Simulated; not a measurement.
# AsNa2I6, PBE: a self-consistent calculation at fixed positions

Program: an electronic-structure code (development build), plane waves with its own PAW datasets. The cell is a known structure type with other elements put in, then strained and with its atoms displaced. It was generated, and needn't be a real material.

## Input

Lengths are in Å, energies in eV and positions fractional. Keys for the starting density, mixing and convergence are left out.

```yaml
crystal:
  lattice:
    - [0.01383, 5.535861, 5.483618]
    - [5.595475, -0.033687, 5.531135]
    - [5.60453, 5.592433, -0.042742]
  atoms:
    - { symbol: As, position: [0.99368, 0.993891, 0.000377] }
    - { symbol: Na, position: [0.242466, 0.249448, 0.2627] }
    - { symbol: Na, position: [0.760418, 0.748785, 0.737072] }
    - { symbol: I, position: [0.762729, 0.23262, 0.262285] }
    - { symbol: I, position: [0.238641, 0.76458, 0.245661] }
    - { symbol: I, position: [0.241438, 0.773326, 0.76981] }
    - { symbol: I, position: [0.762894, 0.253587, 0.720446] }
    - { symbol: I, position: [0.260449, 0.231593, 0.754333] }
    - { symbol: I, position: [0.710235, 0.756905, 0.246803] }
kpoints:
  mp_grid: { grid: [3, 3, 3], shift: [0.5, 0.5, 0.0] }
magnetization:
  spin_polarized: false
scf:
  occupations: { method: fermi_dirac, width: 0.0127 }
  lower_state_search: "off"
hamiltonian:
  pseudopotentials: { kind: paw }
  xc: pbe
basis:
  ecutwfc: 420
```

## Result

- Free energy: -52910.2519 eV per cell, -5878.9169 eV per atom (its zero depends on the PAW datasets)
- Energy extrapolated to zero smearing: -52910.2482 eV per cell
- Valence electrons: 135
- k-points at the start of the run: 14
- Spin: not polarised

Electrons near each atom are the smooth valence density's integral over a sphere (radii in Å: As 1.40, Na 1.40, I 1.40). The spheres may overlap, only waves up to 11 Å⁻¹ are summed, and the values aren't ionic charges.

| Atom | Electrons |
|---|---|
| As 1 | 13.90 |
| Na 2 | 8.05 |
| Na 3 | 8.05 |
| I 4 | 15.07 |
| I 5 | 15.07 |
| I 6 | 15.14 |
| I 7 | 15.05 |
| I 8 | 15.07 |
| I 9 | 15.05 |

Long-wave Fourier components of the smooth valence density, as its integral over the cell times exp(-iG·r), in electrons:

| h k l | d, Å | Re | Im |
|---|---|---|---|
| 0 0 1 | 6.470 | 11.2 | -0.38 |
| 0 1 0 | 6.457 | 20.6 | 0.40 |
| 1 1 1 | 6.404 | 12.1 | 0.22 |
| 1 0 0 | 6.383 | 13.9 | 0.10 |
| 0 1 1 | 5.593 | 26.4 | 6.10 |
| 1 0 1 | 5.580 | 25.4 | -3.06 |
| 1 1 0 | 5.528 | 26.0 | -5.26 |
| 0 1 -1 | 3.960 | 1.30 | 5.62 |
| 1 1 2 | 3.958 | 1.81 | 5.74 |
| 1 -1 0 | 3.942 | 1.01 | -0.24 |
| 1 2 1 | 3.933 | 2.12 | 0.73 |
| 1 0 -1 | 3.930 | 1.00 | -6.81 |
| 2 1 1 | 3.896 | 2.18 | -8.45 |
| 1 0 2 | 3.382 | 18.0 | 1.17 |

This state isn't known to be the ground state.
